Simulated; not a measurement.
# Si5Zr3Cu4, PBE: a self-consistent calculation at fixed positions

Program: an electronic-structure code (development build), plane waves with its own PAW datasets. The cell is a crystal's, with a point defect. It was generated, and needn't be a real material.

## Input

Lengths are in Å, energies in eV and positions fractional. Keys for the starting density, mixing and convergence are left out.

```yaml
crystal:
  lattice:
    - [0.025851, 3.778185, 0.003906]
    - [3.708673, 0.025851, 0.086063]
    - [1.542362, 1.887273, -14.615148]
  atoms:
    - { symbol: Si, position: [0.950424, 0.785092, 0.297847] }
    - { symbol: Si, position: [0.116672, 0.074582, 0.717352] }
    - { symbol: Zr, position: [0.924575, 0.987701, 0.021108] }
    - { symbol: Si, position: [0.737335, 0.252431, 0.499921] }
    - { symbol: Si, position: [0.271353, 0.721181, 0.508306] }
    - { symbol: Si, position: [0.427854, 0.452566, 0.084321] }
    - { symbol: Cu, position: [0.598388, 0.1077, 0.804282] }
    - { symbol: Cu, position: [0.071828, 0.591702, 0.811188] }
    - { symbol: Cu, position: [0.386238, 0.949662, 0.177122] }
    - { symbol: Cu, position: [0.888211, 0.404247, 0.190402] }
    - { symbol: Zr, position: [0.358703, 0.337614, 0.360494] }
    - { symbol: Zr, position: [0.619234, 0.656309, 0.661559] }
kpoints:
  mp_grid: { grid: [5, 5, 2], shift: [0.5, 0.5, 0.5] }
magnetization:
  spin_polarized: false
scf:
  occupations: { method: gaussian, width: 0.1501 }
  lower_state_search: "off"
hamiltonian:
  pseudopotentials: { kind: paw }
  xc: pbe
basis:
  ecutwfc: 420
```

## Result

- Free energy: -42233.3416 eV per cell, -3519.4451 eV per atom (its zero depends on the PAW datasets)
- Energy extrapolated to zero smearing: -42233.3059 eV per cell
- Valence electrons: 132
- k-points at the start of the run: 25
- Spin: not polarised

Electrons near each atom are the smooth valence density's integral over a sphere (radii in Å: Si 1.40, Zr 1.40, Cu 1.40). The spheres may overlap, only waves up to 11 Å⁻¹ are summed, and the values aren't ionic charges.

| Atom | Electrons |
|---|---|
| Si 1 | 3.60 |
| Si 2 | 3.93 |
| Zr 3 | 9.90 |
| Si 4 | 3.36 |
| Si 5 | 3.35 |
| Si 6 | 3.71 |
| Cu 7 | 18.81 |
| Cu 8 | 18.76 |
| Cu 9 | 19.00 |
| Cu 10 | 18.91 |
| Zr 11 | 10.19 |
| Zr 12 | 10.13 |

Long-wave Fourier components of the smooth valence density, as its integral over the cell times exp(-iG·r), in electrons:

| h k l | d, Å | Re | Im |
|---|---|---|---|
| 0 0 1 | 14.649 | 20.2 | -1.44 |
| 0 0 2 | 7.324 | -45.3 | -7.15 |
| 0 0 3 | 4.883 | -38.8 | -14.8 |
| 1 0 0 | 3.748 | -1.19 | 3.32 |
| 1 0 1 | 3.746 | 1.76 | 2.50 |
| 0 1 0 | 3.697 | 0.19 | -4.51 |
| 0 0 4 | 3.662 | -0.01 | -2.96 |
| 0 1 1 | 3.656 | 0.74 | -2.08 |
| 1 0 -1 | 3.525 | 18.7 | 4.15 |
| 1 0 2 | 3.522 | 10.5 | 2.15 |
| 0 1 -1 | 3.518 | 20.9 | 0.95 |
| 0 1 2 | 3.414 | 14.1 | -2.39 |
| 0 1 -2 | 3.198 | -0.90 | 8.44 |
| 1 0 -2 | 3.177 | -2.52 | -4.06 |

This state isn't known to be the ground state.
